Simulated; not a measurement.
# Se2Tb2, PBE: a self-consistent calculation at fixed positions

Program: an electronic-structure code (development build), plane waves with its own PAW datasets. The cell is a known structure type with other elements put in, at an estimated volume. It was generated, and needn't be a real material.

## Input

Lengths are in Å, energies in eV and positions fractional. Keys for the starting density, mixing and convergence are left out.

```yaml
crystal:
  lattice:
    - [2.897572, 2.897572, 5.795144]
    - [5.795144, 2.897572, 2.897572]
    - [2.897572, 5.795144, 2.897572]
  atoms:
    - { symbol: Se, position: [0.25, 0.25, 0.25] }
    - { symbol: Se, position: [0.75, 0.75, 0.75] }
    - { symbol: Tb, position: [0.0, 0.0, 0.0], spin: 6.0 }
    - { symbol: Tb, position: [0.5, 0.5, 0.5], spin: -6.0 }
kpoints:
  mp_grid: { grid: [5, 5, 5], shift: [0.5, 0.5, 0.5] }
magnetization:
  spin_polarized: true
  magnetic_field: -4.65
scf:
  occupations: { method: gaussian, width: 0.0121 }
hamiltonian:
  pseudopotentials: { kind: paw }
  xc: pbe
basis:
  ecutwfc: 420
```

## Result

- Free energy: -30833.1191 eV per cell, -7708.2798 eV per atom (its zero depends on the PAW datasets)
- Energy extrapolated to zero smearing: -30833.1189 eV per cell
- Valence electrons: 70
- k-points at the start of the run: 63 (the crystal's symmetry wasn't imposed)
- Spin: collinear
- Total spin moment of the cell: about 0.0 μB

Electrons near each atom are the smooth valence density's integral over a sphere (radii in Å: Se 1.40, Tb 1.40). The spheres may overlap, only waves up to 11 Å⁻¹ are summed, and the values aren't ionic charges. The spin moments are the program's own, from other spheres that don't overlap.

| Atom | Electrons | Spin moment, μB |
|---|---|---|
| Se 1 | 15.18 | 0.00 |
| Se 2 | 15.18 | 0.00 |
| Tb 3 | 16.77 | 5.66 |
| Tb 4 | 16.78 | -5.66 |

Long-wave Fourier components of the smooth valence density, as its integral over the cell times exp(-iG·r), in electrons:

| h k l | d, Å | Re | Im |
|---|---|---|---|
| 0 1 1 | 3.346 | 1.68 | 0.00 |
| 1 0 1 | 3.346 | 1.67 | 0.00 |
| 1 1 0 | 3.346 | 1.68 | 0.00 |
| 2 2 2 | 3.346 | 1.68 | 0.00 |
| 1 2 1 | 2.898 | 43.8 | 0.00 |
| 1 1 2 | 2.898 | 43.9 | 0.00 |
| 2 1 1 | 2.898 | 43.9 | 0.00 |
| 2 2 3 | 2.231 | -0.02 | 0.00 |
| 3 3 2 | 2.049 | 31.8 | 0.00 |
| 0 1 -1 | 2.049 | 31.8 | 0.00 |
| 1 -1 0 | 2.049 | 31.8 | 0.00 |
| 2 3 3 | 2.049 | 31.8 | 0.00 |
| 1 0 -1 | 2.049 | 31.8 | 0.00 |
| 3 2 3 | 2.049 | 31.8 | 0.00 |

A later search on this cell and these settings reached a state 1.9 meV per atom lower, so the state above isn't the ground state. An open f shell has many self-consistent states, and a run often ends in a higher one.
